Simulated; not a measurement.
# Ni6MnO8, r2SCAN: a self-consistent calculation at fixed positions

Program: an electronic-structure code (development build), plane waves with its own PAW datasets. The cell is a slab in vacuum. It was generated, and needn't be a real material.

## Input

Lengths are in Å, energies in eV and positions fractional. Keys for the starting density, mixing and convergence are left out.

```yaml
crystal:
  lattice:
    - [6.130564, 0.0, 0.0]
    - [-0.013461, 5.930183, 0.0]
    - [0.0, 0.0, 19.18987803]
  atoms:
    - { symbol: Ni, position: [0.662174, 0.851942, 0.45909381] }
    - { symbol: Ni, position: [0.873472, 0.607619, 0.55093739] }
    - { symbol: Ni, position: [0.110738, 0.378727, 0.44294185] }
    - { symbol: Ni, position: [0.397561, 0.103952, 0.54501957] }
    - { symbol: Ni, position: [0.896785, 0.11425, 0.55693654] }
    - { symbol: Ni, position: [0.401481, 0.600897, 0.54979852] }
    - { symbol: Mn, position: [0.106928, 0.893684, 0.45879143] }
    - { symbol: O, position: [0.617181, 0.8468, 0.54486345] }
    - { symbol: O, position: [0.154575, 0.358719, 0.54871143] }
    - { symbol: O, position: [0.110319, 0.858002, 0.54848711] }
    - { symbol: O, position: [0.357734, 0.607017, 0.44962876] }
    - { symbol: O, position: [0.67114, 0.368189, 0.55705815] }
    - { symbol: O, position: [0.903787, 0.086695, 0.44454168] }
    - { symbol: O, position: [0.363887, 0.112594, 0.44743978] }
    - { symbol: O, position: [0.90088, 0.640018, 0.44812918] }
kpoints:
  mp_grid: { grid: [3, 3, 1], shift: [0.5, 0.5, 0.0] }
magnetization:
  spin_polarized: false
scf:
  occupations: { method: fermi_dirac }
  lower_state_search: "off"
hamiltonian:
  pseudopotentials: { kind: paw }
  xc: r2scan
efield:
  axis: 3
  dipole_correction: true
  amplitude: -0.093
basis:
  ecutwfc: 500
```

## Result

- Free energy: -43507.9388 eV per cell, -2900.5293 eV per atom (its zero depends on the PAW datasets)
- Energy extrapolated to zero smearing: -43507.5832 eV per cell
- Valence electrons: 171
- k-points at the start of the run: 5
- Spin: not polarised

Electrons near each atom are the smooth valence density's integral over a sphere (radii in Å: Ni 1.38, Mn 1.40, O 0.95). The spheres may overlap, only waves up to 11 Å⁻¹ are summed, and the values aren't ionic charges.

| Atom | Electrons |
|---|---|
| Ni 1 | 18.25 |
| Ni 2 | 17.75 |
| Ni 3 | 17.45 |
| Ni 4 | 17.58 |
| Ni 5 | 17.46 |
| Ni 6 | 17.59 |
| Mn 7 | 15.91 |
| O 8 | 5.78 |
| O 9 | 5.58 |
| O 10 | 5.73 |
| O 11 | 5.53 |
| O 12 | 5.57 |
| O 13 | 5.70 |
| O 14 | 5.55 |
| O 15 | 5.66 |

Long-wave Fourier components of the smooth valence density, as its integral over the cell times exp(-iG·r), in electrons:

| h k l | d, Å | Re | Im |
|---|---|---|---|
| 0 0 1 | 19.190 | -161 | 7.34 |
| 0 0 2 | 9.595 | 134 | -13.5 |
| 0 0 3 | 6.397 | -93.7 | 17.7 |
| 1 0 0 | 6.130 | 15.1 | -4.18 |
| 0 1 0 | 5.930 | 8.04 | 10.8 |
| 1 0 1 | 5.840 | -18.3 | -0.89 |
| 1 0 -1 | 5.840 | -9.04 | 8.95 |
| 0 1 1 | 5.666 | -5.78 | -12.9 |
| 0 1 -1 | 5.666 | -10.3 | -8.86 |
| 1 0 2 | 5.166 | 18.1 | 5.61 |
| 1 0 -2 | 5.166 | 1.60 | -12.8 |
| 0 1 2 | 5.045 | 3.70 | 15.0 |
| 0 1 -2 | 5.045 | 12.5 | 7.09 |
| 0 0 4 | 4.798 | 47.3 | -19.5 |

This state isn't known to be the ground state.
